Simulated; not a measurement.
# NiSr2N2, B3LYP5: a self-consistent calculation at fixed positions

Program: an electronic-structure code (development build), plane waves with its own PAW datasets. The cell is a known structure type with other elements put in, then strained and with its atoms displaced. It was generated, and needn't be a real material.

## Input

Lengths are in Å, energies in eV and positions fractional. Keys for the starting density, mixing and convergence are left out.

```yaml
crystal:
  lattice:
    - [-0.027643, 3.683174, -0.025407]
    - [3.752358, -0.027643, -0.012194]
    - [1.883172, 1.871133, -6.402983]
  atoms:
    - { symbol: Ni, position: [0.97031, 0.984688, 0.023934], spin: 2.0 }
    - { symbol: Sr, position: [0.330731, 0.37492, 0.320554] }
    - { symbol: Sr, position: [0.661835, 0.631768, 0.714464] }
    - { symbol: "N", position: [0.141266, 0.129661, 0.716937] }
    - { symbol: "N", position: [0.853596, 0.861765, 0.274369] }
kpoints:
  mp_grid: { grid: [5, 5, 3], shift: [0, 0, 0] }
magnetization:
  spin_polarized: true
scf:
  occupations: { method: fermi_dirac }
hamiltonian:
  pseudopotentials: { kind: paw }
  xc: b3lyp5
basis:
  ecutwfc: 420
```

## Result

- Free energy: -13718.6573 eV per cell, -2743.7315 eV per atom (its zero depends on the PAW datasets)
- Energy extrapolated to zero smearing: -13718.6573 eV per cell
- Valence electrons: 48
- k-points at the start of the run: 38
- Spin: collinear
- Total spin moment of the cell: about 2.0 μB

Electrons near each atom are the smooth valence density's integral over a sphere (radii in Å: Ni 1.38, Sr 1.40, N 1.02). The spheres may overlap, only waves up to 11 Å⁻¹ are summed, and the values aren't ionic charges. The spin moments are the program's own, from other spheres that don't overlap.

| Atom | Electrons | Spin moment, μB |
|---|---|---|
| Ni 1 | 18.51 | 1.11 |
| Sr 2 | 8.16 | 0.03 |
| Sr 3 | 8.13 | 0.01 |
| N 4 | 4.79 | 0.26 |
| N 5 | 5.09 | 0.27 |

Long-wave Fourier components of the smooth valence density, as its integral over the cell times exp(-iG·r), in electrons:

| h k l | d, Å | Re | Im |
|---|---|---|---|
| 0 0 1 | 6.384 | 9.57 | -1.90 |
| 0 1 1 | 3.606 | 14.5 | 0.19 |
| 0 1 0 | 3.593 | 12.1 | 1.68 |
| 1 0 1 | 3.551 | 12.6 | 1.42 |
| 1 0 0 | 3.526 | 13.6 | 2.61 |
| 0 0 2 | 3.192 | -1.49 | -2.89 |
| 0 1 2 | 2.824 | 15.3 | -5.22 |
| 0 1 -1 | 2.805 | 14.8 | 3.91 |
| 1 0 2 | 2.804 | 15.2 | -3.46 |
| 1 0 -1 | 2.766 | 14.7 | 5.49 |
| 1 -1 0 | 2.648 | 26.5 | 1.41 |
| 1 1 1 | 2.609 | 26.2 | 1.28 |
| 1 -1 1 | 2.450 | 10.5 | -0.73 |
| 1 -1 -1 | 2.442 | 6.49 | 2.38 |

This state isn't known to be the ground state.
